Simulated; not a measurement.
# BaS, a composed functional: a self-consistent calculation at fixed positions

Program: an electronic-structure code (development build), plane waves with its own PAW datasets. The cell matches entry 9008600 of the Crystallography Open Database, at 1.006 times its volume per atom.

## Input

Lengths are in Å, energies in eV and positions fractional. Keys for the starting density, mixing and convergence are left out.

```yaml
crystal:
  lattice:
    - [0.0, 3.199908, 3.199908]
    - [3.199908, 0.0, 3.199908]
    - [3.199908, 3.199908, 0.0]
  atoms:
    - { symbol: Ba, position: [0.0, 0.0, 0.0] }
    - { symbol: S, position: [0.5, 0.5, 0.5] }
kpoints:
  mp_grid: { grid: [3, 3, 3], shift: [0, 0, 0] }
magnetization:
  spin_polarized: false
scf:
  occupations: { method: fermi_dirac }
hamiltonian:
  pseudopotentials: { kind: paw }
  xc: { exchange: pbe, correlation: pbe, exx: { coeff: 0.25 } }
basis:
  ecutwfc: 420
```

## Result

The hybrid ran on the mesh above. Its free energy and density were then corrected to a 5×5×5 mesh, by adding the change that a PBE run showed between the two meshes.

- Free energy: -6860.6368 eV per cell, -3430.3184 eV per atom (its zero depends on the PAW datasets)
- Valence electrons: 16
- k-points at the start of the run: 4
- Spin: not polarised

Electrons near each atom are the smooth valence density's integral over a sphere (radii in Å: Ba 1.40, S 1.32). The spheres may overlap, only waves up to 11 Å⁻¹ are summed, and the values aren't ionic charges.

| Atom | Electrons |
|---|---|
| Ba 1 | 7.34 |
| S 2 | 5.34 |

Long-wave Fourier components of the smooth valence density, as its integral over the cell times exp(-iG·r), in electrons:

| h k l | d, Å | Re | Im |
|---|---|---|---|
| 0 0 1 | 3.695 | 1.04 | 0.00 |
| 0 1 0 | 3.695 | 1.04 | 0.00 |
| 1 0 0 | 3.695 | 1.04 | 0.00 |
| 1 1 1 | 3.695 | 1.04 | 0.00 |
| 0 1 1 | 3.200 | 6.90 | 0.00 |
| 1 0 1 | 3.200 | 6.90 | 0.00 |
| 1 1 0 | 3.200 | 6.90 | 0.00 |
| 0 1 -1 | 2.263 | 2.92 | 0.00 |
| 1 0 -1 | 2.263 | 2.92 | 0.00 |
| 1 1 2 | 2.263 | 2.92 | 0.00 |
| 1 2 1 | 2.263 | 2.92 | 0.00 |
| 1 -1 0 | 2.263 | 2.92 | 0.00 |
| 2 1 1 | 2.263 | 2.92 | 0.00 |
| 0 1 2 | 1.930 | 0.22 | 0.00 |

This state isn't known to be the ground state.
